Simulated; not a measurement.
# Ir4O8, r2SCAN: a self-consistent calculation at fixed positions

Program: an electronic-structure code (development build), plane waves with its own PAW datasets. The cell is a slab in vacuum. It was generated, and needn't be a real material.

## Input

Lengths are in Å, energies in eV and positions fractional. Keys for the starting density, mixing and convergence are left out.

```yaml
crystal:
  lattice:
    - [3.286407, 0.0, 0.0]
    - [0.01371, -4.660095, 0.0]
    - [0.0, 0.0, 24.964893]
  atoms:
    - { symbol: Ir, position: [0.975251, 0.954968, 0.112173] }
    - { symbol: Ir, position: [0.99217, 0.962824, 0.292502] }
    - { symbol: Ir, position: [0.501622, 0.516709, 0.01603] }
    - { symbol: Ir, position: [0.52354, 0.510812, 0.198749] }
    - { symbol: O, position: [0.974002, 0.276182, 0.161795] }
    - { symbol: O, position: [0.967283, 0.25112, 0.355712] }
    - { symbol: O, position: [0.530523, 0.770514, 0.138796] }
    - { symbol: O, position: [0.459067, 0.777528, 0.33799] }
    - { symbol: O, position: [0.993494, 0.672004, 0.056435] }
    - { symbol: O, position: [0.992438, 0.652493, 0.235758] }
    - { symbol: O, position: [0.47963, 0.199703, 0.070288] }
    - { symbol: O, position: [0.506873, 0.194794, 0.260814] }
kpoints:
  mp_grid: { grid: [6, 4, 1], shift: [0.0, 0.0, 0.0] }
magnetization:
  spin_polarized: false
scf:
  occupations: { method: fermi_dirac }
  lower_state_search: "off"
hamiltonian:
  pseudopotentials: { kind: paw }
  xc: r2scan
basis:
  ecutwfc: 500
```

## Result

- Free energy: -52321.9448 eV per cell, -4360.1621 eV per atom (its zero depends on the PAW datasets)
- Energy extrapolated to zero smearing: -52321.7572 eV per cell
- Valence electrons: 116
- k-points at the start of the run: 14
- Spin: not polarised

Electrons near each atom are the smooth valence density's integral over a sphere (radii in Å: Ir 1.40, O 0.95). The spheres may overlap, only waves up to 11 Å⁻¹ are summed, and the values aren't ionic charges.

| Atom | Electrons |
|---|---|
| Ir 1 | 16.43 |
| Ir 2 | 15.76 |
| Ir 3 | 15.74 |
| Ir 4 | 16.20 |
| O 5 | 5.68 |
| O 6 | 5.26 |
| O 7 | 5.85 |
| O 8 | 5.37 |
| O 9 | 5.70 |
| O 10 | 5.74 |
| O 11 | 5.57 |
| O 12 | 5.59 |

Long-wave Fourier components of the smooth valence density, as its integral over the cell times exp(-iG·r), in electrons:

| h k l | d, Å | Re | Im |
|---|---|---|---|
| 0 0 1 | 24.965 | 41.7 | -80.8 |
| 0 0 2 | 12.482 | -19.5 | -29.6 |
| 0 0 3 | 8.322 | 9.33 | -4.19 |
| 0 0 4 | 6.241 | 4.14 | -20.5 |
| 0 0 5 | 4.993 | -4.87 | -3.44 |
| 0 1 0 | 4.660 | -2.40 | 7.74 |
| 0 1 1 | 4.581 | -7.78 | -0.56 |
| 0 1 -1 | 4.581 | -17.4 | 10.9 |
| 0 1 2 | 4.366 | -6.50 | 6.31 |
| 0 1 -2 | 4.366 | -15.1 | -6.30 |
| 0 0 6 | 4.161 | 8.88 | -2.16 |
| 0 1 3 | 4.066 | 3.40 | -5.23 |
| 0 1 -3 | 4.066 | 0.89 | 6.66 |
| 0 1 4 | 3.734 | -17.3 | -21.5 |

This state isn't known to be the ground state.
